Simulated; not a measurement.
# Tl3AsSe3, PBE with spin-orbit coupling: a self-consistent calculation at fixed positions

Program: an electronic-structure code (development build), plane waves with its own PAW datasets. The cell is a known structure type with other elements put in, then strained and with its atoms displaced. It was generated, and needn't be a real material.

## Input

Lengths are in Å, energies in eV and positions fractional. Keys for the starting density, mixing and convergence are left out.

```yaml
crystal:
  lattice:
    - [6.231946, -0.075834, -0.233229]
    - [-1.777103, 5.851923, 0.078892]
    - [-1.884547, -2.159992, 5.597069]
  atoms:
    - { symbol: Tl, position: [0.993811, 0.009769, 0.613443] }
    - { symbol: Tl, position: [0.579542, 0.939731, 0.990637] }
    - { symbol: Tl, position: [0.997332, 0.632295, 0.986051] }
    - { symbol: As, position: [0.474288, 0.504586, 0.450841] }
    - { symbol: Se, position: [0.453541, 0.438401, 0.111988] }
    - { symbol: Se, position: [0.083907, 0.465973, 0.469516] }
    - { symbol: Se, position: [0.385369, 0.013522, 0.42135] }
kpoints:
  mp_grid: { grid: [4, 4, 3], shift: [0.0, 0.5, 0.5] }
magnetization:
  noncollinear: true
  spin_orbit: true
scf:
  occupations: { method: fermi_dirac }
hamiltonian:
  pseudopotentials: { kind: paw_fr }
  xc: pbe
basis:
  ecutwfc: 420
```

## Result

- Free energy: -55704.1810 eV per cell, -7957.7401 eV per atom (its zero depends on the PAW datasets)
- Energy extrapolated to zero smearing: -55704.1767 eV per cell
- Valence electrons: 102
- k-points at the start of the run: 24
- Spin: spinor wavefunctions, with every site's spin moment under 0.01 μB

Electrons near each atom are the smooth valence density's integral over a sphere (radii in Å: Tl 1.40, As 1.40, Se 1.40). The spheres may overlap, only waves up to 11 Å⁻¹ are summed, and the values aren't ionic charges.

| Atom | Electrons |
|---|---|
| Tl 1 | 11.19 |
| Tl 2 | 11.15 |
| Tl 3 | 11.19 |
| As 4 | 14.33 |
| Se 5 | 15.34 |
| Se 6 | 14.93 |
| Se 7 | 14.86 |

Long-wave Fourier components of the smooth valence density, as the integral over the cell of the density times exp(-iG·r), in electrons:

| h k l | d, Å | Re | Im |
|---|---|---|---|
| 0 0 1 | 5.527 | -15.0 | -14.0 |
| 0 1 0 | 5.426 | -12.6 | 1.79 |
| 1 0 0 | 5.369 | -12.9 | -16.8 |
| 1 0 -1 | 5.097 | 2.30 | -3.52 |
| 1 -1 0 | 4.974 | 3.32 | 1.62 |
| 0 1 -1 | 4.862 | 3.25 | -3.47 |
| 1 -1 -1 | 3.817 | 1.03 | -2.96 |
| 1 1 -1 | 3.620 | -5.49 | 12.4 |
| 1 -1 1 | 3.588 | -4.84 | -4.47 |
| 0 1 1 | 3.313 | -5.12 | 20.1 |
| 1 0 1 | 3.222 | -13.1 | 32.2 |
| 1 1 0 | 3.212 | -5.88 | 11.3 |
| 1 0 -2 | 3.046 | -9.55 | -2.45 |
| 2 0 -1 | 2.967 | -11.3 | 0.70 |

This state isn't known to be the ground state.
